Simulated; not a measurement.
# S4Re4Si2O4, a composed functional: a self-consistent calculation at fixed positions

Program: an electronic-structure code (development build), plane waves with its own PAW datasets. The cell is a stack of two films. It was generated, and needn't be a real material.

## Input

Lengths are in Å, energies in eV and positions fractional. Keys for the starting density, mixing and convergence are left out.

```yaml
crystal:
  lattice:
    - [3.918709, -0.02745, -0.023428]
    - [0.035715, -4.928244, -0.000543]
    - [-0.053595, 0.000955, 8.918905]
  atoms:
    - { symbol: S, position: [0.275599, 0.019319, 0.049413] }
    - { symbol: S, position: [0.797596, 0.020822, 0.373146] }
    - { symbol: S, position: [0.802739, 0.500517, 0.137875] }
    - { symbol: S, position: [0.292808, 0.545973, 0.491335] }
    - { symbol: Re, position: [0.303706, 0.778581, 0.25483] }
    - { symbol: Re, position: [0.836701, 0.773921, 0.603118] }
    - { symbol: Re, position: [0.295581, 0.24493, 0.264579] }
    - { symbol: Re, position: [0.763421, 0.276665, 0.580127] }
    - { symbol: Si, position: [0.252087, 0.288355, 0.844387] }
    - { symbol: Si, position: [0.755751, 0.745259, 0.845383] }
    - { symbol: O, position: [0.556004, 0.461431, 0.934465] }
    - { symbol: O, position: [0.064478, 0.515433, 0.749017] }
    - { symbol: O, position: [0.914476, 0.053737, 0.756789] }
    - { symbol: O, position: [0.507416, 0.939932, 0.915522] }
kpoints:
  mp_grid: { grid: [5, 4, 2], shift: [0.5, 0.5, 0.0] }
magnetization:
  spin_polarized: false
scf:
  occupations: { method: gaussian, width: 0.1791 }
  lower_state_search: "off"
hamiltonian:
  pseudopotentials: { kind: paw }
  xc: { exchange: { slater: 0.11, b88: 0.89 }, correlation: pbe }
basis:
  ecutwfc: 420
```

## Result

- Free energy: -50572.4261 eV per cell, -3612.3161 eV per atom (its zero depends on the PAW datasets)
- Energy extrapolated to zero smearing: -50572.3831 eV per cell
- Valence electrons: 116
- k-points at the start of the run: 20
- Spin: not polarised

Electrons near each atom are the smooth valence density's integral over a sphere (radii in Å: S 1.32, Re 1.40, Si 1.40, O 0.95). The spheres may overlap, only waves up to 11 Å⁻¹ are summed, and the values aren't ionic charges.

| Atom | Electrons |
|---|---|
| S 1 | 6.85 |
| S 2 | 5.97 |
| S 3 | 5.45 |
| S 4 | 5.85 |
| Re 5 | 14.29 |
| Re 6 | 14.59 |
| Re 7 | 14.29 |
| Re 8 | 14.23 |
| Si 9 | 5.76 |
| Si 10 | 6.51 |
| O 11 | 5.89 |
| O 12 | 6.02 |
| O 13 | 5.93 |
| O 14 | 6.19 |

Long-wave Fourier components of the smooth valence density, as its integral over the cell times exp(-iG·r), in electrons:

| h k l | d, Å | Re | Im |
|---|---|---|---|
| 0 0 1 | 8.918 | -11.1 | -0.19 |
| 0 1 0 | 4.928 | 1.20 | -0.47 |
| 0 0 2 | 4.459 | -12.4 | -6.84 |
| 0 1 -1 | 4.313 | 3.03 | 4.03 |
| 0 1 1 | 4.313 | 0.56 | -2.56 |
| 1 0 0 | 3.918 | -0.36 | 1.85 |
| 1 0 -1 | 3.603 | 14.1 | -24.4 |
| 1 0 1 | 3.571 | -37.9 | -0.08 |
| 0 1 -2 | 3.307 | -4.77 | -5.22 |
| 0 1 2 | 3.306 | -1.28 | 3.76 |
| 1 1 0 | 3.088 | 0.30 | 2.13 |
| 1 -1 0 | 3.046 | -1.03 | -0.97 |
| 0 0 3 | 2.973 | 2.99 | 26.5 |
| 1 0 -2 | 2.961 | -19.6 | 28.9 |

This state isn't known to be the ground state.
